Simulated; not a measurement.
# Li2Mn2Tl2O8, LDA: a self-consistent calculation at fixed positions

Program: an electronic-structure code (development build), plane waves with its own PAW datasets. The cell is a known structure type with other elements put in, at an estimated volume. It was generated, and needn't be a real material.

## Input

Lengths are in Å, energies in eV and positions fractional. Keys for the starting density, mixing and convergence are left out.

```yaml
crystal:
  lattice:
    - [3.055468, 4.633985, 0.0]
    - [3.055468, -4.633985, 0.0]
    - [0.0, 0.0, -6.745883]
  atoms:
    - { symbol: Li, position: [0.6637, 0.3363, 0.75] }
    - { symbol: Li, position: [0.3363, 0.6637, 0.25] }
    - { symbol: Mn, position: [0.0, 0.0, 0.0] }
    - { symbol: Mn, position: [0.0, 0.0, 0.5] }
    - { symbol: Tl, position: [0.35663, 0.64337, 0.75] }
    - { symbol: Tl, position: [0.64337, 0.35663, 0.25] }
    - { symbol: O, position: [0.72025, 0.76075, 0.75] }
    - { symbol: O, position: [0.27975, 0.23925, 0.25] }
    - { symbol: O, position: [0.76075, 0.72025, 0.25] }
    - { symbol: O, position: [0.23925, 0.27975, 0.75] }
    - { symbol: O, position: [0.246, 0.754, 0.96772] }
    - { symbol: O, position: [0.754, 0.246, 0.46772] }
    - { symbol: O, position: [0.754, 0.246, 0.03228] }
    - { symbol: O, position: [0.246, 0.754, 0.53228] }
kpoints:
  mp_grid: { grid: [4, 4, 3], shift: [0.0, 0.0, 0.5] }
magnetization:
  spin_polarized: false
scf:
  occupations: { method: fermi_dirac }
  lower_state_search: "off"
hamiltonian:
  pseudopotentials: { kind: paw }
  xc: lda
total_charge: -1
basis:
  ecutwfc: 420
```

## Result

- Free energy: -34792.7832 eV per cell, -2485.1988 eV per atom (its zero depends on the PAW datasets)
- Energy extrapolated to zero smearing: -34792.4406 eV per cell
- Valence electrons: 111
- k-points at the start of the run: 14
- Spin: not polarised

Electrons near each atom are the smooth valence density's integral over a sphere (radii in Å: Li 1.40, Mn 1.40, Tl 1.40, O 0.95). The spheres may overlap, only waves up to 11 Å⁻¹ are summed, and the values aren't ionic charges.

| Atom | Electrons |
|---|---|
| Li 1 | 2.91 |
| Li 2 | 2.91 |
| Mn 3 | 13.86 |
| Mn 4 | 13.86 |
| Tl 5 | 13.09 |
| Tl 6 | 13.09 |
| O 7 | 5.65 |
| O 8 | 5.65 |
| O 9 | 5.65 |
| O 10 | 5.65 |
| O 11 | 5.71 |
| O 12 | 5.71 |
| O 13 | 5.71 |
| O 14 | 5.71 |

Long-wave Fourier components of the smooth valence density, as its integral over the cell times exp(-iG·r), in electrons:

| h k l | d, Å | Re | Im |
|---|---|---|---|
| 0 1 0 | 5.102 | 10.1 | 0.00 |
| 1 0 0 | 5.102 | 10.1 | 0.00 |
| 1 -1 0 | 4.634 | 17.5 | 0.00 |
| 1 0 1 | 4.069 | 14.5 | 0.00 |
| 1 0 -1 | 4.069 | -14.5 | 0.00 |
| 0 1 1 | 4.069 | -14.5 | 0.00 |
| 0 1 -1 | 4.069 | 14.5 | 0.00 |
| 1 -1 1 | 3.820 | -17.6 | 0.00 |
| 1 -1 -1 | 3.820 | 17.6 | 0.00 |
| 0 0 2 | 3.373 | 1.33 | 0.00 |
| 1 1 0 | 3.055 | 38.4 | 0.00 |
| 0 1 2 | 2.814 | 31.0 | 0.00 |
| 0 1 -2 | 2.814 | 31.0 | 0.00 |
| 1 0 2 | 2.814 | 31.0 | 0.00 |

This state isn't known to be the ground state.
